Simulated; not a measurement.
# Bi2YIO4, HSE06: a self-consistent calculation at fixed positions

Program: an electronic-structure code (development build), plane waves with its own PAW datasets. The cell is strained, with displaced atoms. It was generated, and needn't be a real material.

## Input

Lengths are in Å, energies in eV and positions fractional. Keys for the starting density, mixing and convergence are left out.

```yaml
crystal:
  lattice:
    - [3.767913, -0.038352, 0.02108]
    - [-0.038352, 3.872382, 0.018061]
    - [0.051659, 0.044261, 9.723671]
  atoms:
    - { symbol: Bi, position: [0.515875, 0.494313, 0.731213] }
    - { symbol: Bi, position: [0.418481, 0.50291, 0.273821] }
    - { symbol: "Y", position: [0.011831, 0.974713, 0.017113] }
    - { symbol: I, position: [0.960258, 0.993247, 0.483444] }
    - { symbol: O, position: [0.527643, 0.970546, 0.843232] }
    - { symbol: O, position: [0.003341, 0.509532, 0.853195] }
    - { symbol: O, position: [0.463781, 0.934723, 0.144458] }
    - { symbol: O, position: [0.970091, 0.532946, 0.139799] }
kpoints:
  mp_grid: { grid: [4, 3, 1], shift: [0, 0, 0] }
magnetization:
  spin_polarized: false
scf:
  occupations: { method: fermi_dirac, width: 0.0295 }
hamiltonian:
  pseudopotentials: { kind: paw }
  xc: hse06
basis:
  ecutwfc: 420
```

## Result

The hybrid ran on the mesh above. Its free energy and density were then corrected to a 5×5×2 mesh, by adding the change that a PBE run showed between the two meshes.

- Free energy: -38441.8817 eV per cell, -4805.2352 eV per atom (its zero depends on the PAW datasets)
- Valence electrons: 82
- k-points at the start of the run: 7
- Spin: not polarised

Electrons near each atom are the smooth valence density's integral over a sphere (radii in Å: Bi 1.40, Y 1.40, I 1.40, O 0.95). The spheres may overlap, only waves up to 11 Å⁻¹ are summed, and the values aren't ionic charges.

| Atom | Electrons |
|---|---|
| Bi 1 | 12.75 |
| Bi 2 | 12.75 |
| Y 3 | 9.01 |
| I 4 | 15.17 |
| O 5 | 5.71 |
| O 6 | 5.70 |
| O 7 | 5.79 |
| O 8 | 5.78 |

Long-wave Fourier components of the smooth valence density, as the integral over the cell of the density times exp(-iG·r), in electrons:

| h k l | d, Å | Re | Im |
|---|---|---|---|
| 0 0 1 | 9.723 | 4.50 | -2.19 |
| 0 0 2 | 4.862 | -6.55 | 1.52 |
| 0 1 0 | 3.872 | -1.00 | 5.77 |
| 1 0 0 | 3.767 | 0.48 | -0.65 |
| 0 1 1 | 3.609 | -1.38 | 1.50 |
| 0 1 -1 | 3.585 | -5.36 | 4.77 |
| 1 0 1 | 3.526 | -7.91 | -5.42 |
| 1 0 -1 | 3.500 | 3.70 | 0.62 |
| 0 0 3 | 3.241 | -15.9 | -7.13 |
| 0 1 2 | 3.042 | 31.4 | 1.08 |
| 0 1 -2 | 3.015 | 27.8 | -0.24 |
| 1 0 2 | 2.994 | 29.5 | 5.71 |
| 1 0 -2 | 2.962 | 29.3 | 3.77 |
| 1 -1 0 | 2.728 | 10.3 | 3.85 |

This state isn't known to be the ground state.
